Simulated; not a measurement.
# SnH6K2O6, PBE: a self-consistent calculation at fixed positions

Program: an electronic-structure code (development build), plane waves with its own PAW datasets. The cell is a slab in vacuum. It was generated, and needn't be a real material.

## Input

Lengths are in Å, energies in eV and positions fractional. Keys for the starting density, mixing and convergence are left out.

```yaml
crystal:
  lattice:
    - [5.761641, 0.0, 0.0]
    - [1.981093, -5.410235, 0.0]
    - [0.0, 0.0, 17.851266]
  atoms:
    - { symbol: Sn, position: [0.115197, 0.148788, 0.145745] }
    - { symbol: H, position: [0.423143, 0.341726, 0.088123] }
    - { symbol: H, position: [0.463163, 0.993909, 0.250442] }
    - { symbol: H, position: [0.000932, 0.551847, 0.220013] }
    - { symbol: H, position: [0.841596, 0.916139, 0.208167] }
    - { symbol: H, position: [0.792011, 0.230899, 0.043687] }
    - { symbol: H, position: [0.279103, 0.710678, 0.082857] }
    - { symbol: K, position: [0.470337, 0.479898, 0.232993] }
    - { symbol: K, position: [0.748866, 0.765414, 0.061634] }
    - { symbol: O, position: [0.242288, 0.390105, 0.087642] }
    - { symbol: O, position: [0.452575, 0.989387, 0.200771] }
    - { symbol: O, position: [0.002113, 0.372652, 0.235797] }
    - { symbol: O, position: [0.007872, 0.873503, 0.212152] }
    - { symbol: O, position: [0.782442, 0.267669, 0.096963] }
    - { symbol: O, position: [0.262983, 0.854276, 0.057742] }
kpoints:
  mp_grid: { grid: [4, 4, 1], shift: [0.5, 0.5, 0.0] }
magnetization:
  spin_polarized: false
scf:
  occupations: { method: fermi_dirac }
  lower_state_search: "off"
hamiltonian:
  pseudopotentials: { kind: paw }
  xc: pbe
basis:
  ecutwfc: 420
```

## Result

- Free energy: -12602.6972 eV per cell, -840.1798 eV per atom (its zero depends on the PAW datasets)
- Energy extrapolated to zero smearing: -12602.6972 eV per cell
- Valence electrons: 74
- k-points at the start of the run: 8
- Spin: not polarised

Electrons near each atom are the smooth valence density's integral over a sphere (radii in Å: Sn 1.40, H 0.66, K 1.40, O 0.95). The spheres may overlap, only waves up to 11 Å⁻¹ are summed, and the values aren't ionic charges.

| Atom | Electrons |
|---|---|
| Sn 1 | 12.60 |
| H 2 | 1.02 |
| H 3 | 1.29 |
| H 4 | 0.84 |
| H 5 | 1.24 |
| H 6 | 1.05 |
| H 7 | 1.21 |
| K 8 | 7.82 |
| K 9 | 7.82 |
| O 10 | 5.83 |
| O 11 | 5.93 |
| O 12 | 5.76 |
| O 13 | 5.86 |
| O 14 | 5.87 |
| O 15 | 5.84 |

Long-wave Fourier components of the smooth valence density, as its integral over the cell times exp(-iG·r), in electrons:

| h k l | d, Å | Re | Im |
|---|---|---|---|
| 0 0 1 | 17.851 | 39.8 | -53.2 |
| 0 0 2 | 8.926 | -13.2 | -44.7 |
| 0 0 3 | 5.950 | -19.8 | -7.38 |
| 1 0 0 | 5.410 | 8.22 | -9.57 |
| 0 1 0 | 5.410 | 4.62 | -7.05 |
| 1 0 1 | 5.178 | -3.21 | -10.9 |
| 1 0 -1 | 5.178 | 12.9 | 1.95 |
| 0 1 1 | 5.178 | -3.21 | -4.87 |
| 0 1 -1 | 5.178 | 12.8 | 0.68 |
| 1 1 0 | 4.723 | -0.46 | -9.97 |
| 1 0 2 | 4.627 | -9.11 | -3.08 |
| 1 0 -2 | 4.627 | 5.03 | 11.6 |
| 0 1 2 | 4.627 | -6.78 | -0.13 |
| 0 1 -2 | 4.627 | 8.51 | 13.6 |

This state isn't known to be the ground state.
